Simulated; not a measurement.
# O8Be6Sr2, r2SCAN: a self-consistent calculation at fixed positions

Program: an electronic-structure code (development build), plane waves with its own PAW datasets. The cell matches entry 2106976 of the Crystallography Open Database, at 0.971 times its volume per atom.

## Input

Lengths are in Å, energies in eV and positions fractional. Keys for the starting density, mixing and convergence are left out.

```yaml
crystal:
  lattice:
    - [4.55128, 0.0, 0.0]
    - [-2.27564, 3.941525, 0.0]
    - [0.0, 0.0, 8.842917]
  atoms:
    - { symbol: O, position: [0.66667, 0.33333, 0.25] }
    - { symbol: O, position: [0.33333, 0.66667, 0.75] }
    - { symbol: Be, position: [0.0, 0.0, 0.0] }
    - { symbol: Be, position: [0.0, 0.0, 0.5] }
    - { symbol: O, position: [0.66629, 0.0, 0.0] }
    - { symbol: O, position: [0.33371, 0.33371, 0.5] }
    - { symbol: O, position: [0.0, 0.66629, 0.0] }
    - { symbol: O, position: [0.66629, 0.0, 0.5] }
    - { symbol: O, position: [0.33371, 0.33371, 0.0] }
    - { symbol: O, position: [0.0, 0.66629, 0.5] }
    - { symbol: Sr, position: [0.33333, 0.66667, 0.25] }
    - { symbol: Sr, position: [0.66667, 0.33333, 0.75] }
    - { symbol: Be, position: [0.33333, 0.66667, 0.57075] }
    - { symbol: Be, position: [0.33334, 0.66667, 0.92925] }
    - { symbol: Be, position: [0.66667, 0.33333, 0.07075] }
    - { symbol: Be, position: [0.66667, 0.33334, 0.42925] }
kpoints:
  mp_grid: { grid: [5, 5, 2], shift: [0.0, 0.0, 0.0] }
magnetization:
  spin_polarized: false
scf:
  occupations: { method: gaussian, width: 0.0398 }
  lower_state_search: "off"
hamiltonian:
  pseudopotentials: { kind: paw }
  xc: r2scan
total_charge: -1
basis:
  ecutwfc: 500
```

## Result

- Free energy: -12234.5512 eV per cell, -764.6594 eV per atom (its zero depends on the PAW datasets)
- Energy extrapolated to zero smearing: -12234.5495 eV per cell
- Valence electrons: 81
- k-points at the start of the run: 10
- Spin: not polarised

Electrons near each atom are the smooth valence density's integral over a sphere (radii in Å: O 0.95, Be 1.31, Sr 1.40). The spheres may overlap, only waves up to 11 Å⁻¹ are summed, and the values aren't ionic charges.

| Atom | Electrons |
|---|---|
| O 1 | 5.87 |
| O 2 | 5.87 |
| Be 3 | 5.18 |
| Be 4 | 5.18 |
| O 5 | 5.97 |
| O 6 | 5.97 |
| O 7 | 5.97 |
| O 8 | 5.97 |
| O 9 | 5.97 |
| O 10 | 5.97 |
| Sr 11 | 8.15 |
| Sr 12 | 8.15 |
| Be 13 | 4.78 |
| Be 14 | 4.78 |
| Be 15 | 4.78 |
| Be 16 | 4.78 |

Long-wave Fourier components of the smooth valence density, as its integral over the cell times exp(-iG·r), in electrons:

| h k l | d, Å | Re | Im |
|---|---|---|---|
| 0 0 2 | 4.421 | 12.8 | 0.00 |
| 0 1 0 | 3.942 | -11.4 | 0.00 |
| 1 0 0 | 3.942 | -11.4 | 0.00 |
| 1 -1 0 | 3.942 | -11.4 | 0.00 |
| 0 1 1 | 3.600 | -0.17 | 0.00 |
| 0 1 -1 | 3.600 | 0.17 | 0.00 |
| 1 0 1 | 3.600 | 0.17 | 0.00 |
| 1 0 -1 | 3.600 | -0.17 | 0.00 |
| 1 -1 1 | 3.600 | -0.17 | 0.00 |
| 1 -1 -1 | 3.600 | 0.17 | 0.00 |
| 0 1 2 | 2.942 | 9.43 | 0.00 |
| 0 1 -2 | 2.942 | 9.43 | 0.00 |
| 1 0 2 | 2.942 | 9.43 | 0.00 |
| 1 0 -2 | 2.942 | 9.43 | 0.00 |

This state isn't known to be the ground state.
